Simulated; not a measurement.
# NiO, a composed functional: a self-consistent calculation at fixed positions

Program: an electronic-structure code (development build), plane waves with its own PAW datasets. The cell matches entry 1010093 of the Crystallography Open Database, at 1.018 times its volume per atom.

## Input

Lengths are in Å, energies in eV and positions fractional. Keys for the starting density, mixing and convergence are left out.

```yaml
crystal:
  lattice:
    - [0.0, 2.09697, 2.09697]
    - [2.09697, 0.0, 2.09697]
    - [2.09697, 2.09697, 0.0]
  atoms:
    - { symbol: Ni, position: [0.0, 0.0, 0.0], spin: 2.0 }
    - { symbol: O, position: [0.5, 0.5, 0.5], spin: 0.0 }
kpoints:
  mp_grid: { grid: [5, 5, 5], shift: [0, 0, 0] }
magnetization:
  spin_polarized: true
scf:
  occupations: { method: methfessel_paxton, width: 0.0951 }
hamiltonian:
  pseudopotentials: { kind: paw }
  xc: { exchange: pbe, correlation: pbe, exx: { coeff: 0.189 } }
basis:
  ecutwfc: 420
```

## Result

The hybrid ran on the mesh above. Its free energy and density were then corrected to a 7×7×7 mesh, by adding the change that a PBE run showed between the two meshes.

- Free energy: -6405.4281 eV per cell, -3202.7141 eV per atom (its zero depends on the PAW datasets)
- Valence electrons: 24
- k-points at the start of the run: 10
- Spin: collinear
- Total spin moment of the cell: about 2.0 μB

Electrons near each atom are the smooth valence density's integral over a sphere (radii in Å: Ni 1.38, O 0.95). The spheres may overlap, only waves up to 11 Å⁻¹ are summed, and the values aren't ionic charges. The spin moments are the program's own, from other spheres that don't overlap.

| Atom | Electrons | Spin moment, μB |
|---|---|---|
| Ni 1 | 17.56 | 1.70 |
| O 2 | 5.74 | 0.26 |

Long-wave Fourier components of the smooth valence density, as its integral over the cell times exp(-iG·r), in electrons:

| h k l | d, Å | Re | Im |
|---|---|---|---|
| 0 0 1 | 2.421 | 8.22 | 0.00 |
| 0 1 0 | 2.421 | 8.22 | 0.00 |
| 1 0 0 | 2.421 | 8.22 | 0.00 |
| 1 1 1 | 2.421 | 8.22 | 0.00 |
| 0 1 1 | 2.097 | 14.1 | 0.00 |
| 1 0 1 | 2.097 | 14.1 | 0.00 |
| 1 1 0 | 2.097 | 14.1 | 0.00 |
| 1 2 1 | 1.483 | 9.52 | 0.00 |
| 2 1 1 | 1.483 | 9.52 | 0.00 |
| 0 1 -1 | 1.483 | 9.52 | 0.00 |
| 1 0 -1 | 1.483 | 9.52 | 0.00 |
| 1 1 2 | 1.483 | 9.52 | 0.00 |
| 1 -1 0 | 1.483 | 9.52 | 0.00 |
| 0 1 2 | 1.264 | 5.05 | 0.00 |

This state isn't known to be the ground state.
